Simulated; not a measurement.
# IrCs2F6, PBE: a self-consistent calculation at fixed positions

Program: an electronic-structure code (development build), plane waves with its own PAW datasets. The cell is strained, with displaced atoms. It was generated, and needn't be a real material.

## Input

Lengths are in Å, energies in eV and positions fractional. Keys for the starting density, mixing and convergence are left out.

```yaml
crystal:
  lattice:
    - [6.362566, -0.010288, 0.005707]
    - [-3.190193, 5.216314, 0.055272]
    - [0.004579, 0.053852, 4.953729]
  atoms:
    - { symbol: Ir, position: [0.973932, 0.962861, 0.527105] }
    - { symbol: Cs, position: [0.651964, 0.326378, 0.224679] }
    - { symbol: Cs, position: [0.322376, 0.696669, 0.826338] }
    - { symbol: F, position: [0.155313, 0.303745, 0.298328] }
    - { symbol: F, position: [0.688633, 0.8652, 0.316047] }
    - { symbol: F, position: [0.158498, 0.880492, 0.267741] }
    - { symbol: F, position: [0.314173, 0.14582, 0.724437] }
    - { symbol: F, position: [0.84206, 0.699232, 0.692266] }
    - { symbol: F, position: [0.837229, 0.140907, 0.690129] }
kpoints:
  mp_grid: { grid: [4, 4, 4], shift: [0.0, 0.0, 0.0] }
magnetization:
  spin_polarized: false
scf:
  occupations: { method: tetrahedron }
  lower_state_search: "off"
hamiltonian:
  pseudopotentials: { kind: paw }
  xc: pbe
basis:
  ecutwfc: 420
```

## Result

- Free energy: -28126.3507 eV per cell, -3125.1501 eV per atom (its zero depends on the PAW datasets)
- Valence electrons: 77
- k-points at the start of the run: 36
- Spin: not polarised

Electrons near each atom are the smooth valence density's integral over a sphere (radii in Å: Ir 1.40, Cs 1.40, F 0.96). The spheres may overlap, only waves up to 11 Å⁻¹ are summed, and the values aren't ionic charges.

| Atom | Electrons |
|---|---|
| Ir 1 | 17.52 |
| Cs 2 | 6.71 |
| Cs 3 | 6.71 |
| F 4 | 6.68 |
| F 5 | 6.74 |
| F 6 | 6.70 |
| F 7 | 6.67 |
| F 8 | 7.11 |
| F 9 | 6.73 |

Long-wave Fourier components of the smooth valence density, as its integral over the cell times exp(-iG·r), in electrons:

| h k l | d, Å | Re | Im |
|---|---|---|---|
| 1 -1 0 | 5.438 | 17.6 | -1.94 |
| 1 0 0 | 5.422 | 16.6 | 1.74 |
| 0 1 0 | 5.210 | 21.6 | 2.45 |
| 0 0 1 | 4.953 | -20.6 | 1.45 |
| 1 0 1 | 3.681 | -16.7 | -4.13 |
| 1 -1 -1 | 3.680 | -17.6 | -1.87 |
| 1 -1 1 | 3.644 | -14.1 | -0.11 |
| 1 0 -1 | 3.633 | -12.3 | -7.73 |
| 0 1 1 | 3.630 | -15.6 | 0.45 |
| 0 1 -1 | 3.551 | -13.4 | -3.36 |
| 2 -1 0 | 3.181 | 6.00 | 1.58 |
| 1 -2 0 | 3.053 | 6.09 | -2.64 |
| 1 1 0 | 3.044 | 4.79 | 3.73 |
| 2 -2 0 | 2.719 | -9.99 | -3.50 |

This state isn't known to be the ground state.
